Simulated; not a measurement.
# O7Be4Te, LDA: a self-consistent calculation at fixed positions

Program: an electronic-structure code (development build), plane waves with its own PAW datasets. The cell is a known structure type with other elements put in, at an estimated volume, with no exact symmetry. It was generated, and needn't be a real material.

## Input

Lengths are in Å, energies in eV and positions fractional. Keys for the starting density, mixing and convergence are left out.

```yaml
crystal:
  lattice:
    - [0.00328502, 3.84990156, 3.85529303]
    - [3.84658397, 0.00334326, 3.85523479]
    - [3.84895594, 3.85221628, 0.00097031]
  atoms:
    - { symbol: O, position: [0.763387, 0.738217, 0.751188] }
    - { symbol: O, position: [0.741882, 0.268412, 0.240285] }
    - { symbol: O, position: [0.762967, 0.248486, 0.741096] }
    - { symbol: O, position: [0.238595, 0.744327, 0.742575] }
    - { symbol: O, position: [0.257105, 0.747599, 0.259427] }
    - { symbol: O, position: [0.73871, 0.743214, 0.248453] }
    - { symbol: O, position: [0.25997, 0.23793, 0.752048] }
    - { symbol: Be, position: [0.630491, 0.626796, 0.622614] }
    - { symbol: Be, position: [0.127987, 0.615079, 0.615093] }
    - { symbol: Be, position: [0.62625, 0.631039, 0.122725] }
    - { symbol: Be, position: [0.633021, 0.11354, 0.639578] }
    - { symbol: Te, position: [0.990812, 0.009352, 0.001186] }
kpoints:
  mp_grid: { grid: [4, 4, 4], shift: [0.0, 0.0, 0.0] }
magnetization:
  spin_polarized: false
scf:
  occupations: { method: fermi_dirac }
  lower_state_search: "off"
hamiltonian:
  pseudopotentials: { kind: paw }
  xc: lda
basis:
  ecutwfc: 420
```

## Result

- Free energy: -11075.6968 eV per cell, -922.9747 eV per atom (its zero depends on the PAW datasets)
- Energy extrapolated to zero smearing: -11075.6956 eV per cell
- Valence electrons: 66
- k-points at the start of the run: 36
- Spin: not polarised

Electrons near each atom are the smooth valence density's integral over a sphere (radii in Å: O 0.95, Be 1.31, Te 1.40). The spheres may overlap, only waves up to 11 Å⁻¹ are summed, and the values aren't ionic charges.

| Atom | Electrons |
|---|---|
| O 1 | 5.89 |
| O 2 | 5.81 |
| O 3 | 5.86 |
| O 4 | 5.76 |
| O 5 | 5.80 |
| O 6 | 5.81 |
| O 7 | 5.82 |
| Be 8 | 3.85 |
| Be 9 | 4.58 |
| Be 10 | 4.77 |
| Be 11 | 3.91 |
| Te 12 | 15.06 |

Long-wave Fourier components of the smooth valence density, as the integral over the cell of the density times exp(-iG·r), in electrons:

| h k l | d, Å | Re | Im |
|---|---|---|---|
| 1 1 1 | 4.449 | 8.38 | -6.88 |
| 0 0 1 | 4.447 | 10.0 | 6.62 |
| 1 0 0 | 4.444 | 10.4 | 7.33 |
| 0 1 0 | 4.444 | 9.30 | 6.14 |
| 1 1 0 | 3.855 | 15.6 | -0.92 |
| 1 0 1 | 3.849 | 15.6 | 2.92 |
| 0 1 1 | 3.846 | 15.8 | -0.50 |
| 2 1 1 | 2.724 | 4.10 | 1.48 |
| 0 1 -1 | 2.724 | 4.04 | -1.59 |
| 1 2 1 | 2.723 | 4.31 | -1.94 |
| 1 1 2 | 2.723 | 4.22 | -0.35 |
| 1 0 -1 | 2.722 | 4.07 | -0.35 |
| 1 -1 0 | 2.719 | 4.08 | -0.30 |
| 2 2 1 | 2.324 | 7.24 | 3.39 |

This state isn't known to be the ground state.
